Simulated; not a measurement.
# O6BaTe2, PBE: a self-consistent calculation at fixed positions

Program: an electronic-structure code (development build), plane waves with its own PAW datasets. The cell is a crystal's, with a point defect. It was generated, and needn't be a real material.

## Input

Lengths are in Å, energies in eV and positions fractional. Keys for the starting density, mixing and convergence are left out.

```yaml
crystal:
  lattice:
    - [4.502426, -0.01045, 0.000948]
    - [-0.013405, 5.841073, 0.004322]
    - [-1.947827, 0.00948, 6.637675]
  atoms:
    - { symbol: O, position: [0.180421, 0.0144, 0.321222] }
    - { symbol: O, position: [0.818115, 0.518044, 0.676313] }
    - { symbol: O, position: [0.839002, 0.989866, 0.687174] }
    - { symbol: O, position: [0.180948, 0.480631, 0.332087] }
    - { symbol: O, position: [0.665508, 0.255302, 0.111706] }
    - { symbol: O, position: [0.355854, 0.748681, 0.882217] }
    - { symbol: Ba, position: [0.325202, 0.248181, 0.686727] }
    - { symbol: Te, position: [0.058687, 0.258814, 0.153202] }
    - { symbol: Te, position: [0.914592, 0.753978, 0.844462] }
kpoints:
  mp_grid: { grid: [4, 3, 3], shift: [0.5, 0.5, 0.0] }
magnetization:
  spin_polarized: false
scf:
  occupations: { method: fermi_dirac }
  lower_state_search: "off"
hamiltonian:
  pseudopotentials: { kind: paw }
  xc: pbe
basis:
  ecutwfc: 420
```

## Result

- Free energy: -23307.5955 eV per cell, -2589.7328 eV per atom (its zero depends on the PAW datasets)
- Energy extrapolated to zero smearing: -23307.4982 eV per cell
- Valence electrons: 78
- k-points at the start of the run: 18
- Spin: not polarised

Electrons near each atom are the smooth valence density's integral over a sphere (radii in Å: O 0.95, Ba 1.40, Te 1.40). The spheres may overlap, only waves up to 11 Å⁻¹ are summed, and the values aren't ionic charges.

| Atom | Electrons |
|---|---|
| O 1 | 5.63 |
| O 2 | 5.74 |
| O 3 | 5.81 |
| O 4 | 5.70 |
| O 5 | 5.79 |
| O 6 | 5.59 |
| Ba 7 | 7.36 |
| Te 8 | 15.56 |
| Te 9 | 15.26 |

Long-wave Fourier components of the smooth valence density, as the integral over the cell of the density times exp(-iG·r), in electrons:

| h k l | d, Å | Re | Im |
|---|---|---|---|
| 0 0 1 | 6.638 | 11.1 | 7.45 |
| 0 1 0 | 5.841 | -0.53 | -7.17 |
| 0 1 1 | 4.388 | -22.6 | 2.93 |
| 0 1 -1 | 4.382 | 23.0 | 1.11 |
| 1 0 0 | 4.321 | 21.8 | -3.12 |
| 1 0 -1 | 4.202 | 18.9 | 6.47 |
| 1 -1 0 | 3.480 | 6.87 | -0.74 |
| 1 1 0 | 3.467 | -6.11 | 0.54 |
| 1 -1 -1 | 3.419 | -17.3 | -4.00 |
| 1 1 -1 | 3.403 | 17.1 | 2.32 |
| 0 0 2 | 3.319 | -20.5 | -2.30 |
| 1 0 1 | 3.229 | -10.7 | 1.03 |
| 1 0 -2 | 3.084 | -21.0 | 1.61 |
| 0 2 0 | 2.921 | -12.7 | 1.42 |

This state isn't known to be the ground state.
